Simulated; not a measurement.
# Si2RuPtEr, PBE: a self-consistent calculation at fixed positions

Program: an electronic-structure code (development build), plane waves with its own PAW datasets. The cell is a crystal's, with a point defect. It was generated, and needn't be a real material.

## Input

Lengths are in Å, energies in eV and positions fractional. Keys for the starting density, mixing and convergence are left out.

```yaml
crystal:
  lattice:
    - [0.005865, 3.946393, -0.042813]
    - [3.933077, 0.005865, -0.017472]
    - [1.990764, 2.028306, -4.817189]
  atoms:
    - { symbol: Si, position: [0.278555, 0.370555, 0.277469] }
    - { symbol: Si, position: [0.56071, 0.577793, 0.784948] }
    - { symbol: Ru, position: [0.73946, 0.164552, 0.473677] }
    - { symbol: Pt, position: [0.204791, 0.772158, 0.464868] }
    - { symbol: Er, position: [0.881582, 0.972511, 0.028621] }
kpoints:
  mp_grid: { grid: [5, 5, 4], shift: [0.0, 0.5, 0.5] }
magnetization:
  spin_polarized: false
scf:
  occupations: { method: fermi_dirac }
  lower_state_search: "off"
hamiltonian:
  pseudopotentials: { kind: paw }
  xc: pbe
basis:
  ecutwfc: 420
```

## Result

- Free energy: -31759.9974 eV per cell, -6351.9995 eV per atom (its zero depends on the PAW datasets)
- Energy extrapolated to zero smearing: -31759.7303 eV per cell
- Valence electrons: 64
- k-points at the start of the run: 50
- Spin: not polarised

Electrons near each atom are the smooth valence density's integral over a sphere (radii in Å: Si 1.40, Ru 1.40, Pt 1.40, Er 1.40). The spheres may overlap, only waves up to 11 Å⁻¹ are summed, and the values aren't ionic charges.

| Atom | Electrons |
|---|---|
| Si 1 | 5.37 |
| Si 2 | 3.94 |
| Ru 3 | 16.04 |
| Pt 4 | 17.79 |
| Er 5 | 20.25 |

Long-wave Fourier components of the smooth valence density, as its integral over the cell times exp(-iG·r), in electrons:

| h k l | d, Å | Re | Im |
|---|---|---|---|
| 0 0 1 | 4.786 | -8.96 | -8.68 |
| 1 0 1 | 3.676 | 7.61 | 7.97 |
| 0 1 1 | 3.649 | 7.84 | -3.99 |
| 0 1 0 | 3.627 | 20.9 | 5.10 |
| 1 0 0 | 3.620 | 12.9 | 9.16 |
| 1 1 1 | 2.789 | -4.16 | 0.20 |
| 1 -1 0 | 2.782 | -4.03 | 8.11 |
| 1 0 2 | 2.508 | 15.3 | 5.64 |
| 0 1 2 | 2.489 | 16.7 | 0.77 |
| 0 1 -1 | 2.467 | 6.45 | 3.67 |
| 1 0 -1 | 2.455 | 6.81 | 11.5 |
| 1 1 2 | 2.433 | 22.3 | 17.5 |
| 1 -1 1 | 2.414 | 25.7 | 7.45 |
| 1 -1 -1 | 2.396 | 23.1 | 5.37 |

This state isn't known to be the ground state.
